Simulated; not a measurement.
# HoInAg2, PBE0: a self-consistent calculation at fixed positions

Program: an electronic-structure code (development build), plane waves with its own PAW datasets. The cell matches entry 1509820 of the Crystallography Open Database, at 0.982 times its volume per atom.

## Input

Lengths are in Å, energies in eV and positions fractional. Keys for the starting density, mixing and convergence are left out.

```yaml
crystal:
  lattice:
    - [0.0, 3.42556135, 3.42556135]
    - [3.42556135, 0.0, 3.42556135]
    - [3.42556135, 3.42556135, 0.0]
  atoms:
    - { symbol: Ho, position: [0.0, 0.0, 0.0], spin: 4.0 }
    - { symbol: In, position: [0.5, 0.5, 0.5], spin: 0.0 }
    - { symbol: Ag, position: [0.25, 0.25, 0.25], spin: 0.0 }
    - { symbol: Ag, position: [0.75, 0.75, 0.75], spin: 0.0 }
kpoints:
  mp_grid: { grid: [3, 3, 3], shift: [0, 0, 0] }
magnetization:
  spin_polarized: true
scf:
  occupations: { method: fermi_dirac }
hamiltonian:
  pseudopotentials: { kind: paw }
  xc: pbe0
basis:
  ecutwfc: 420
```

## Result

The hybrid ran on the mesh above. Its free energy and density were then corrected to a 5×5×5 mesh, by adding the change that a PBE run showed between the two meshes.

- Free energy: -32106.9575 eV per cell, -8026.7394 eV per atom (its zero depends on the PAW datasets)
- Valence electrons: 72
- Spin: collinear
- Total spin moment of the cell: about 4.3 μB

Electrons near each atom are the smooth valence density's integral over a sphere (radii in Å: Ho 1.40, In 1.40, Ag 1.40). The spheres may overlap, only waves up to 11 Å⁻¹ are summed, and the values aren't ionic charges. The spin moments are the program's own, from other spheres that don't overlap.

| Atom | Electrons | Spin moment, μB |
|---|---|---|
| Ho 1 | 18.77 | 4.14 |
| In 2 | 11.52 | 0.02 |
| Ag 3 | 18.20 | 0.03 |
| Ag 4 | 18.20 | 0.03 |

Long-wave Fourier components of the smooth valence density, as its integral over the cell times exp(-iG·r), in electrons:

| h k l | d, Å | Re | Im |
|---|---|---|---|
| 0 1 0 | 3.955 | 6.40 | 0.00 |
| 1 0 0 | 3.955 | 6.40 | 0.00 |
| 0 0 1 | 3.955 | 6.41 | 0.00 |
| 1 1 1 | 3.955 | 6.40 | 0.00 |
| 1 1 0 | 3.426 | -4.65 | 0.00 |
| 0 1 1 | 3.426 | -4.65 | 0.00 |
| 1 0 1 | 3.426 | -4.65 | 0.00 |
| 1 -1 0 | 2.422 | 38.3 | 0.00 |
| 0 1 -1 | 2.422 | 38.2 | 0.00 |
| 1 0 -1 | 2.422 | 38.2 | 0.00 |
| 1 2 1 | 2.422 | 38.3 | 0.00 |
| 2 1 1 | 2.422 | 38.3 | 0.00 |
| 1 1 2 | 2.422 | 38.2 | 0.00 |
| 0 2 1 | 2.066 | 4.67 | 0.00 |

This state isn't known to be the ground state. A hybrid can settle in a wrong state on a partly filled d or f shell, so these values are doubtful.
